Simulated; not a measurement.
# C3OH8, PBE: a self-consistent calculation at fixed positions

Program: an electronic-structure code (development build), plane waves with its own PAW datasets. The system is an isolated atom, molecule or cluster in a periodic box.

## Input

Lengths are in Å, energies in eV and positions fractional. Keys for the starting density, mixing and convergence are left out.

```yaml
crystal:
  lattice:
    - [15.506702, 0.0, 0.0]
    - [0.0, 13.741313, 0.0]
    - [0.0, 0.0, 13.562048]
  atoms:
    - { symbol: C, position: [0.437145675, 0.551399348, 0.486761757] }
    - { symbol: O, position: [0.511470068, 0.592377921, 0.531352604] }
    - { symbol: C, position: [0.417932737, 0.446818303, 0.513599266] }
    - { symbol: C, position: [0.587105499, 0.546212207, 0.489090875] }
    - { symbol: H, position: [0.453741641, 0.551442882, 0.40536955] }
    - { symbol: H, position: [0.389168614, 0.5999188, 0.497442] }
    - { symbol: H, position: [0.457425828, 0.4000812, 0.480042591] }
    - { symbol: H, position: [0.434576105, 0.443916318, 0.59463045] }
    - { symbol: H, position: [0.35453323, 0.431593112, 0.508427036] }
    - { symbol: H, position: [0.64546677, 0.571007536, 0.52298279] }
    - { symbol: H, position: [0.584849453, 0.467172207, 0.497342415] }
    - { symbol: H, position: [0.591237239, 0.561704675, 0.414035872] }
kpoints:
  mp_grid: { grid: [1, 1, 1], shift: [0.0, 0.0, 0.0] }
magnetization:
  spin_polarized: false
scf:
  occupations: { method: fermi_dirac }
  lower_state_search: "off"
hamiltonian:
  pseudopotentials: { kind: paw }
  xc: pbe
basis:
  ecutwfc: 420
```

## Result

- Free energy: -1447.2199 eV per cell, -120.6017 eV per atom (its zero depends on the PAW datasets)
- Energy extrapolated to zero smearing: -1447.2199 eV per cell
- Valence electrons: 26
- k-points at the start of the run: 1
- Spin: not polarised

Electrons near each atom are the smooth valence density's integral over a sphere (radii in Å: C 1.06, O 0.95, H 0.66). The spheres may overlap, only waves up to 11 Å⁻¹ are summed, and the values aren't ionic charges.

| Atom | Electrons |
|---|---|
| C 1 | 4.87 |
| O 2 | 5.93 |
| C 3 | 4.82 |
| C 4 | 4.77 |
| H 5 | 0.85 |
| H 6 | 1.00 |
| H 7 | 1.01 |
| H 8 | 0.83 |
| H 9 | 0.98 |
| H 10 | 0.90 |
| H 11 | 0.89 |
| H 12 | 0.95 |

Long-wave Fourier components of the smooth valence density, as its integral over the cell times exp(-iG·r), in electrons:

| h k l | d, Å | Re | Im |
|---|---|---|---|
| 1 0 0 | 15.507 | -22.8 | -1.51 |
| 0 1 0 | 13.741 | -23.1 | 4.55 |
| 0 0 1 | 13.562 | -24.7 | 0.51 |
| 1 1 0 | 10.284 | 18.6 | -2.97 |
| 1 -1 0 | 10.284 | 21.7 | 5.56 |
| 1 0 1 | 10.209 | 22.0 | 0.91 |
| 1 0 -1 | 10.209 | 21.3 | 1.95 |
| 0 1 1 | 9.653 | 22.0 | -4.69 |
| 0 1 -1 | 9.653 | 21.9 | -3.99 |
| 1 1 1 | 8.195 | -18.0 | 3.03 |
| 1 1 -1 | 8.195 | -17.4 | 2.66 |
| 1 -1 1 | 8.195 | -20.9 | -4.76 |
| 1 -1 -1 | 8.195 | -20.3 | -5.83 |
| 2 0 0 | 7.753 | 14.7 | 2.62 |

This state isn't known to be the ground state.
